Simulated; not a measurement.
# Ni2Ce2Si2, PBE: a self-consistent calculation at fixed positions

Program: an electronic-structure code (development build), plane waves with its own PAW datasets. The cell is a known structure type with other elements put in, at an estimated volume. It was generated, and needn't be a real material.

## Input

Lengths are in Å, energies in eV and positions fractional. Keys for the starting density, mixing and convergence are left out.

```yaml
crystal:
  lattice:
    - [4.16981265, 0.0, 0.0]
    - [0.0, 4.16981265, 0.0]
    - [0.0, 0.0, 6.84934121]
  atoms:
    - { symbol: Ni, position: [0.75, 0.25, 0.0], spin: 2.0 }
    - { symbol: Ni, position: [0.25, 0.75, 0.0], spin: -2.0 }
    - { symbol: Ce, position: [0.25, 0.25, 0.676], spin: 1.0 }
    - { symbol: Ce, position: [0.75, 0.75, 0.324], spin: -1.0 }
    - { symbol: Si, position: [0.25, 0.25, 0.173] }
    - { symbol: Si, position: [0.75, 0.75, 0.827] }
kpoints:
  mp_grid: { grid: [4, 4, 3], shift: [0.0, 0.0, 0.5] }
magnetization:
  spin_polarized: true
scf:
  occupations: { method: methfessel_paxton, width: 0.2141 }
hamiltonian:
  pseudopotentials: { kind: paw }
  xc: pbe
basis:
  ecutwfc: 420
```

## Result

- Free energy: -26106.1869 eV per cell, -4351.0312 eV per atom (its zero depends on the PAW datasets)
- Energy extrapolated to zero smearing: -26106.1945 eV per cell
- Valence electrons: 68
- k-points at the start of the run: 18
- Spin: collinear
- Total spin moment of the cell: about -2.3 μB

Electrons near each atom are the smooth valence density's integral over a sphere (radii in Å: Ni 1.38, Ce 1.40, Si 1.40). The spheres may overlap, only waves up to 11 Å⁻¹ are summed, and the values aren't ionic charges. The spin moments are the program's own, from other spheres that don't overlap.

| Atom | Electrons | Spin moment, μB |
|---|---|---|
| Ni 1 | 17.84 | -0.07 |
| Ni 2 | 17.84 | -0.07 |
| Ce 3 | 9.34 | -0.81 |
| Ce 4 | 9.34 | -0.81 |
| Si 5 | 3.49 | 0.00 |
| Si 6 | 3.49 | 0.00 |

Long-wave Fourier components of the smooth valence density, as its integral over the cell times exp(-iG·r), in electrons:

| h k l | d, Å | Re | Im |
|---|---|---|---|
| 0 0 1 | 6.849 | 28.2 | 0.00 |
| 0 1 1 | 3.562 | 7.59 | 0.00 |
| 0 1 -1 | 3.562 | -7.59 | 0.00 |
| 1 0 1 | 3.562 | 7.59 | 0.00 |
| 1 0 -1 | 3.562 | -7.59 | 0.00 |
| 0 0 2 | 3.425 | 20.2 | 0.00 |
| 1 1 0 | 2.949 | 16.2 | 0.00 |
| 1 -1 0 | 2.949 | -16.2 | 0.00 |
| 1 1 1 | 2.708 | 28.5 | 0.00 |
| 1 1 -1 | 2.708 | 28.5 | 0.00 |
| 1 -1 1 | 2.708 | -28.5 | 0.00 |
| 1 -1 -1 | 2.708 | -28.5 | 0.00 |
| 0 1 2 | 2.647 | -6.78 | 0.00 |
| 0 1 -2 | 2.647 | 6.78 | 0.00 |

This state isn't known to be the ground state. An open f shell has many self-consistent states, and a run often ends in a higher one.
